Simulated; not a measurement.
# Ir4Hf4, PBE0: a self-consistent calculation at fixed positions

Program: an electronic-structure code (development build), plane waves with its own PAW datasets. The cell is a known structure type with other elements put in, then strained and with its atoms displaced. It was generated, and needn't be a real material.

## Input

Lengths are in Å, energies in eV and positions fractional. Keys for the starting density, mixing and convergence are left out.

```yaml
crystal:
  lattice:
    - [6.533845, 0.05222, -0.027813]
    - [0.04665, 5.840291, 0.037243]
    - [-0.015454, 0.023165, 3.682963]
  atoms:
    - { symbol: Ir, position: [0.183123, 0.009927, 0.260321] }
    - { symbol: Ir, position: [0.806683, 0.981517, 0.753743] }
    - { symbol: Ir, position: [0.689769, 0.482453, 0.755221] }
    - { symbol: Ir, position: [0.313582, 0.488052, 0.238635] }
    - { symbol: Hf, position: [0.60754, 0.197811, 0.269641] }
    - { symbol: Hf, position: [0.409854, 0.805421, 0.754666] }
    - { symbol: Hf, position: [0.086099, 0.308758, 0.7512] }
    - { symbol: Hf, position: [0.9093, 0.690693, 0.250105] }
kpoints:
  mp_grid: { grid: [2, 2, 3], shift: [0, 0, 0] }
magnetization:
  spin_polarized: false
scf:
  occupations: { method: fermi_dirac, width: 0.095 }
hamiltonian:
  pseudopotentials: { kind: paw }
  xc: pbe0
basis:
  ecutwfc: 420
```

## Result

The hybrid ran on the mesh above. Its free energy and density were then corrected to a 3×3×5 mesh, by adding the change that a PBE run showed between the two meshes.

- Free energy: -110619.0318 eV per cell, -13827.3790 eV per atom (its zero depends on the PAW datasets)
- Valence electrons: 172
- k-points at the start of the run: 8
- Spin: not polarised

Electrons near each atom are the smooth valence density's integral over a sphere (radii in Å: Ir 1.40, Hf 1.40). The spheres may overlap, only waves up to 11 Å⁻¹ are summed, and the values aren't ionic charges.

| Atom | Electrons |
|---|---|
| Ir 1 | 16.34 |
| Ir 2 | 16.42 |
| Ir 3 | 16.45 |
| Ir 4 | 16.37 |
| Hf 5 | 24.39 |
| Hf 6 | 24.17 |
| Hf 7 | 24.31 |
| Hf 8 | 24.28 |

Long-wave Fourier components of the smooth valence density, as its integral over the cell times exp(-iG·r), in electrons:

| h k l | d, Å | Re | Im |
|---|---|---|---|
| 1 0 0 | 6.533 | 1.73 | 3.14 |
| 0 1 0 | 5.839 | -1.41 | -2.14 |
| 1 1 0 | 4.389 | -3.89 | 0.01 |
| 1 -1 0 | 4.319 | -5.20 | 0.70 |
| 0 0 1 | 3.683 | -0.95 | 0.13 |
| 2 0 0 | 3.267 | -2.94 | -1.53 |
| 1 0 -1 | 3.220 | 0.13 | 0.11 |
| 1 0 1 | 3.196 | 1.47 | -2.66 |
| 0 1 1 | 3.133 | -3.85 | 2.82 |
| 0 1 -1 | 3.097 | -0.37 | 1.98 |
| 0 2 0 | 2.920 | -13.4 | 5.14 |
| 2 1 0 | 2.870 | -61.3 | 1.71 |
| 2 -1 0 | 2.832 | 57.1 | -4.72 |
| 1 1 1 | 2.826 | 50.6 | -2.71 |

This state isn't known to be the ground state.
